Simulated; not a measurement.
# Ag8Cd16Au8, a composed functional: a self-consistent calculation at fixed positions

Program: an electronic-structure code (development build), plane waves with its own PAW datasets. The cell is disordered. It was generated, and needn't be a real material.

## Input

Lengths are in Å, energies in eV and positions fractional. Keys for the starting density, mixing and convergence are left out.

```yaml
crystal:
  lattice:
    - [7.561622, -0.99014, 1.292525]
    - [-1.733783, 9.377808, 0.684262]
    - [-1.231482, 1.226936, 8.560233]
  atoms:
    - { symbol: Ag, position: [0.218555, 0.587705, 0.143941] }
    - { symbol: Ag, position: [0.457209, 0.409445, 0.352223] }
    - { symbol: Ag, position: [0.786853, 0.248892, 0.584422] }
    - { symbol: Ag, position: [0.281642, 0.584525, 0.449089] }
    - { symbol: Ag, position: [0.640002, 0.69299, 0.780286] }
    - { symbol: Ag, position: [0.905225, 0.120953, 0.856953] }
    - { symbol: Ag, position: [0.135005, 0.980491, 0.385666] }
    - { symbol: Ag, position: [0.451454, 0.172714, 0.229411] }
    - { symbol: Cd, position: [0.893225, 0.053292, 0.188344] }
    - { symbol: Cd, position: [0.271421, 0.917137, 0.906526] }
    - { symbol: Cd, position: [0.208291, 0.13306, 0.016145] }
    - { symbol: Cd, position: [0.584399, 0.966077, 0.73742] }
    - { symbol: Cd, position: [0.001604, 0.740136, 0.65295] }
    - { symbol: Cd, position: [0.72964, 0.480128, 0.675904] }
    - { symbol: Cd, position: [0.36569, 0.844504, 0.535549] }
    - { symbol: Cd, position: [0.289595, 0.6714, 0.827284] }
    - { symbol: Cd, position: [0.913793, 0.00027, 0.609412] }
    - { symbol: Cd, position: [0.940289, 0.566676, 0.954101] }
    - { symbol: Cd, position: [0.394981, 0.13016, 0.546975] }
    - { symbol: Cd, position: [0.088124, 0.320946, 0.386443] }
    - { symbol: Cd, position: [0.496271, 0.410657, 0.975007] }
    - { symbol: Cd, position: [0.509783, 0.19985, 0.819095] }
    - { symbol: Cd, position: [0.591625, 0.98337, 0.039447] }
    - { symbol: Cd, position: [0.12081, 0.381619, 0.893741] }
    - { symbol: Au, position: [0.683036, 0.615082, 0.120461] }
    - { symbol: Au, position: [0.913224, 0.840825, 0.916211] }
    - { symbol: Au, position: [0.766027, 0.359835, 0.276747] }
    - { symbol: Au, position: [0.308294, 0.842538, 0.238444] }
    - { symbol: Au, position: [0.667736, 0.054101, 0.412678] }
    - { symbol: Au, position: [0.763828, 0.27438, 0.013603] }
    - { symbol: Au, position: [0.292218, 0.335064, 0.653356] }
    - { symbol: Au, position: [0.962079, 0.790952, 0.216839] }
kpoints:
  mp_grid: { grid: [3, 2, 2], shift: [0.5, 0.5, 0.0] }
magnetization:
  spin_polarized: false
scf:
  occupations: { method: fermi_dirac }
  lower_state_search: "off"
hamiltonian:
  pseudopotentials: { kind: paw }
  xc: { exchange: { slater: 0.48, rpbe: 0.52 }, correlation: pbesol }
basis:
  ecutwfc: 420
```

## Result

- Free energy: -294857.8587 eV per cell, -9214.3081 eV per atom (its zero depends on the PAW datasets)
- Energy extrapolated to zero smearing: -294857.7276 eV per cell
- Valence electrons: 624
- k-points at the start of the run: 6
- Spin: not polarised

Electrons near each atom are the smooth valence density's integral over a sphere (radii in Å: Ag 1.40, Cd 1.40, Au 1.40). The spheres may overlap, only waves up to 11 Å⁻¹ are summed, and the values aren't ionic charges.

| Atom | Electrons |
|---|---|
| Ag 1 | 18.12 |
| Ag 2 | 18.24 |
| Ag 3 | 18.34 |
| Ag 4 | 18.19 |
| Ag 5 | 18.24 |
| Ag 6 | 18.40 |
| Ag 7 | 18.35 |
| Ag 8 | 18.34 |
| Cd 9 | 19.03 |
| Cd 10 | 19.06 |
| Cd 11 | 19.03 |
| Cd 12 | 19.19 |
| Cd 13 | 18.93 |
| Cd 14 | 18.85 |
| Cd 15 | 19.13 |
| Cd 16 | 19.06 |
| Cd 17 | 19.02 |
| Cd 18 | 19.09 |
| Cd 19 | 19.06 |
| Cd 20 | 18.83 |
| Cd 21 | 18.96 |
| Cd 22 | 19.22 |
| Cd 23 | 19.06 |
| Cd 24 | 19.02 |
| Au 25 | 18.02 |
| Au 26 | 18.15 |
| Au 27 | 18.00 |
| Au 28 | 18.08 |
| Au 29 | 18.10 |
| Au 30 | 18.16 |
| Au 31 | 17.96 |
| Au 32 | 17.99 |

Long-wave Fourier components of the smooth valence density, as its integral over the cell times exp(-iG·r), in electrons:

| h k l | d, Å | Re | Im |
|---|---|---|---|
| 0 1 0 | 8.866 | 39.6 | -32.2 |
| 0 0 1 | 8.465 | 35.9 | 25.5 |
| 1 0 0 | 7.376 | -10.9 | -7.03 |
| 0 1 1 | 7.052 | -31.1 | 16.5 |
| 1 -1 0 | 6.758 | -31.0 | -25.8 |
| 1 0 1 | 5.800 | -5.78 | 17.7 |
| 1 -1 -1 | 5.599 | 19.7 | -16.9 |
| 0 1 -1 | 5.484 | -3.72 | 14.9 |
| 1 0 -1 | 5.349 | 34.6 | 31.7 |
| 1 -1 1 | 5.012 | -0.77 | -11.7 |
| 1 1 0 | 4.981 | 34.7 | 40.9 |
| 1 1 1 | 4.710 | -19.9 | -38.0 |
| 1 -2 0 | 4.434 | -30.6 | 11.1 |
| 0 2 0 | 4.433 | 10.8 | 1.68 |

This state isn't known to be the ground state.
